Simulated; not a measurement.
# TbCa15O16, PBE +U: a self-consistent calculation at fixed positions

Program: an electronic-structure code (development build), plane waves with its own PAW datasets. The cell is a crystal's, with a point defect. It was generated, and needn't be a real material.

## Input

Lengths are in Å, energies in eV and positions fractional. Keys for the starting density, mixing and convergence are left out.

```yaml
crystal:
  lattice:
    - [-4.81222404, 4.81222404, 4.81222404]
    - [4.81222404, -4.81222404, 4.81222404]
    - [4.81222404, 4.81222404, -4.81222404]
  atoms:
    - { symbol: Tb, position: [0.0, 0.0, 0.0], spin: 6.0 }
    - { symbol: Ca, position: [0.0, 0.25, 0.75] }
    - { symbol: Ca, position: [0.0, 0.5, 0.5] }
    - { symbol: Ca, position: [0.0, 0.75, 0.25] }
    - { symbol: Ca, position: [0.25, 0.0, 0.75] }
    - { symbol: Ca, position: [0.25, 0.25, 0.5] }
    - { symbol: Ca, position: [0.25, 0.5, 0.25] }
    - { symbol: Ca, position: [0.25, 0.75, 0.0] }
    - { symbol: Ca, position: [0.5, 0.0, 0.5] }
    - { symbol: Ca, position: [0.5, 0.25, 0.25] }
    - { symbol: Ca, position: [0.5, 0.5, 0.0] }
    - { symbol: Ca, position: [0.5, 0.75, 0.75] }
    - { symbol: Ca, position: [0.75, 0.0, 0.25] }
    - { symbol: Ca, position: [0.75, 0.25, 0.0] }
    - { symbol: Ca, position: [0.75, 0.5, 0.75] }
    - { symbol: Ca, position: [0.75, 0.75, 0.5] }
    - { symbol: O, position: [0.5, 0.5, 0.5] }
    - { symbol: O, position: [0.5, 0.75, 0.25] }
    - { symbol: O, position: [0.5, 0.0, 0.0] }
    - { symbol: O, position: [0.5, 0.25, 0.75] }
    - { symbol: O, position: [0.75, 0.5, 0.25] }
    - { symbol: O, position: [0.745608126, 0.745608126, 0.0] }
    - { symbol: O, position: [0.745608126, 0.0, 0.745608126] }
    - { symbol: O, position: [0.75, 0.25, 0.5] }
    - { symbol: O, position: [0.0, 0.5, 0.0] }
    - { symbol: O, position: [0.0, 0.745608126, 0.745608126] }
    - { symbol: O, position: [0.0, 0.0, 0.5] }
    - { symbol: O, position: [0.0, 0.254391874, 0.254391874] }
    - { symbol: O, position: [0.25, 0.5, 0.75] }
    - { symbol: O, position: [0.25, 0.75, 0.5] }
    - { symbol: O, position: [0.254391874, 0.0, 0.254391874] }
    - { symbol: O, position: [0.254391874, 0.254391874, 0.0] }
kpoints:
  mp_grid: { grid: [3, 3, 3], shift: [0.0, 0.0, 0.0] }
magnetization:
  spin_polarized: true
scf:
  occupations: { method: fermi_dirac, width: 0.0205 }
hamiltonian:
  pseudopotentials: { kind: paw }
  xc: pbe
  hubbard:
    projectors: all-electron-ortho-atomic
    sites: [{ species: Tb, l: f, u_eff: 5.68 }]
basis:
  ecutwfc: 420
total_charge: 1
```

## Result

- Free energy: -46340.6715 eV per cell, -1448.1460 eV per atom (its zero depends on the PAW datasets)
- Energy extrapolated to zero smearing: -46340.6715 eV per cell
- Valence electrons: 264
- k-points at the start of the run: 4
- Spin: collinear

Electrons near each atom are the smooth valence density's integral over a sphere (radii in Å: Tb 1.40, Ca 1.40, O 0.95). The spheres may overlap, only waves up to 11 Å⁻¹ are summed, and the values aren't ionic charges. The spin moments are the program's own, from other spheres that don't overlap.

| Atom | Electrons | Spin moment, μB |
|---|---|---|
| Tb 1 | 16.69 | 5.93 |
| Ca 2 | 8.65 | 0.00 |
| Ca 3 | 8.66 | 0.00 |
| Ca 4 | 8.65 | 0.00 |
| Ca 5 | 8.65 | 0.00 |
| Ca 6 | 8.65 | 0.00 |
| Ca 7 | 8.65 | 0.00 |
| Ca 8 | 8.65 | 0.00 |
| Ca 9 | 8.66 | 0.00 |
| Ca 10 | 8.65 | 0.00 |
| Ca 11 | 8.66 | 0.00 |
| Ca 12 | 8.65 | 0.00 |
| Ca 13 | 8.65 | 0.00 |
| Ca 14 | 8.65 | 0.00 |
| Ca 15 | 8.65 | 0.00 |
| Ca 16 | 8.65 | 0.00 |
| O 17 | 5.66 | 0.00 |
| O 18 | 5.65 | 0.00 |
| O 19 | 5.66 | 0.00 |
| O 20 | 5.65 | 0.00 |
| O 21 | 5.65 | 0.00 |
| O 22 | 5.66 | -0.01 |
| O 23 | 5.66 | -0.01 |
| O 24 | 5.65 | 0.00 |
| O 25 | 5.66 | 0.00 |
| O 26 | 5.66 | -0.01 |
| O 27 | 5.66 | 0.00 |
| O 28 | 5.66 | -0.01 |
| O 29 | 5.65 | 0.00 |
| O 30 | 5.65 | 0.00 |
| O 31 | 5.66 | -0.01 |
| O 32 | 5.66 | -0.01 |

Eigenvalues of the Hubbard occupation matrices (spin up; spin down):

- Tb 1 4f: 1.00 1.00 1.00 1.00 1.00 1.00 1.00; 0.01 0.01 0.01 0.01 0.01 0.01 1.00

Long-wave Fourier components of the smooth valence density, as its integral over the cell times exp(-iG·r), in electrons:

| h k l | d, Å | Re | Im |
|---|---|---|---|
| 0 0 1 | 6.806 | 7.33 | 0.00 |
| 0 1 0 | 6.806 | 7.33 | 0.00 |
| 0 1 -1 | 6.806 | 7.33 | 0.00 |
| 1 0 0 | 6.806 | 7.33 | 0.00 |
| 1 0 -1 | 6.806 | 7.33 | 0.00 |
| 1 -1 0 | 6.806 | 7.33 | 0.00 |
| 1 1 -1 | 4.812 | 7.29 | 0.00 |
| 1 -1 1 | 4.812 | 7.29 | 0.00 |
| 1 -1 -1 | 4.812 | 7.29 | 0.00 |
| 0 1 1 | 3.929 | 6.30 | 0.00 |
| 0 1 -2 | 3.929 | 6.30 | 0.00 |
| 0 2 -1 | 3.929 | 6.30 | 0.00 |
| 1 0 1 | 3.929 | 6.30 | 0.00 |
| 1 0 -2 | 3.929 | 6.30 | 0.00 |

This state isn't known to be the ground state. An open f shell has many self-consistent states, and a run often ends in a higher one.
